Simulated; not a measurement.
# Si2As2Ta2, r2SCAN: a self-consistent calculation at fixed positions

Program: an electronic-structure code (development build), plane waves with its own PAW datasets. The cell is disordered. It was generated, and needn't be a real material.

## Input

Lengths are in Å, energies in eV and positions fractional. Keys for the starting density, mixing and convergence are left out.

```yaml
crystal:
  lattice:
    - [4.119531, 0.150448, -0.605395]
    - [0.618582, 5.173797, 0.300511]
    - [0.83645, 0.045761, 4.948958]
  atoms:
    - { symbol: Si, position: [0.308226, 0.13391, 0.733159] }
    - { symbol: Si, position: [0.819994, 0.043404, 0.550099] }
    - { symbol: As, position: [0.37318, 0.670417, 0.800909] }
    - { symbol: As, position: [0.827911, 0.21515, 0.995069] }
    - { symbol: Ta, position: [0.909253, 0.535024, 0.490126] }
    - { symbol: Ta, position: [0.348746, 0.921665, 0.251978] }
kpoints:
  mp_grid: { grid: [5, 4, 4], shift: [0.0, 0.5, 0.0] }
magnetization:
  spin_polarized: false
scf:
  occupations: { method: fermi_dirac, width: 0.0625 }
  lower_state_search: "off"
hamiltonian:
  pseudopotentials: { kind: paw }
  xc: r2scan
basis:
  ecutwfc: 500
```

## Result

- Free energy: -30893.1233 eV per cell, -5148.8539 eV per atom (its zero depends on the PAW datasets)
- Energy extrapolated to zero smearing: -30893.0956 eV per cell
- Valence electrons: 64
- k-points at the start of the run: 40
- Spin: not polarised

Electrons near each atom are the smooth valence density's integral over a sphere (radii in Å: Si 1.40, As 1.40, Ta 1.40). The spheres may overlap, only waves up to 11 Å⁻¹ are summed, and the values aren't ionic charges.

| Atom | Electrons |
|---|---|
| Si 1 | 3.96 |
| Si 2 | 3.91 |
| As 3 | 14.26 |
| As 4 | 14.29 |
| Ta 5 | 11.12 |
| Ta 6 | 11.17 |

Long-wave Fourier components of the smooth valence density, as its integral over the cell times exp(-iG·r), in electrons:

| h k l | d, Å | Re | Im |
|---|---|---|---|
| 0 1 0 | 5.146 | -0.09 | 3.13 |
| 0 0 1 | 5.001 | 3.99 | 5.26 |
| 1 0 0 | 4.122 | -0.25 | -0.47 |
| 0 1 1 | 3.746 | 3.13 | -19.4 |
| 1 1 0 | 3.469 | 12.6 | -15.4 |
| 0 1 -1 | 3.446 | 10.3 | 0.88 |
| 1 0 1 | 3.196 | -1.54 | -1.11 |
| 1 0 -1 | 3.166 | -5.75 | 5.49 |
| 1 -1 0 | 3.014 | -20.4 | 8.75 |
| 1 1 1 | 2.940 | 14.4 | 7.74 |
| 1 1 -1 | 2.768 | 20.4 | -11.2 |
| 1 -1 -1 | 2.630 | 6.78 | 9.35 |
| 0 2 0 | 2.573 | -4.90 | -10.2 |
| 1 -1 1 | 2.535 | -14.4 | 14.1 |

This state isn't known to be the ground state.
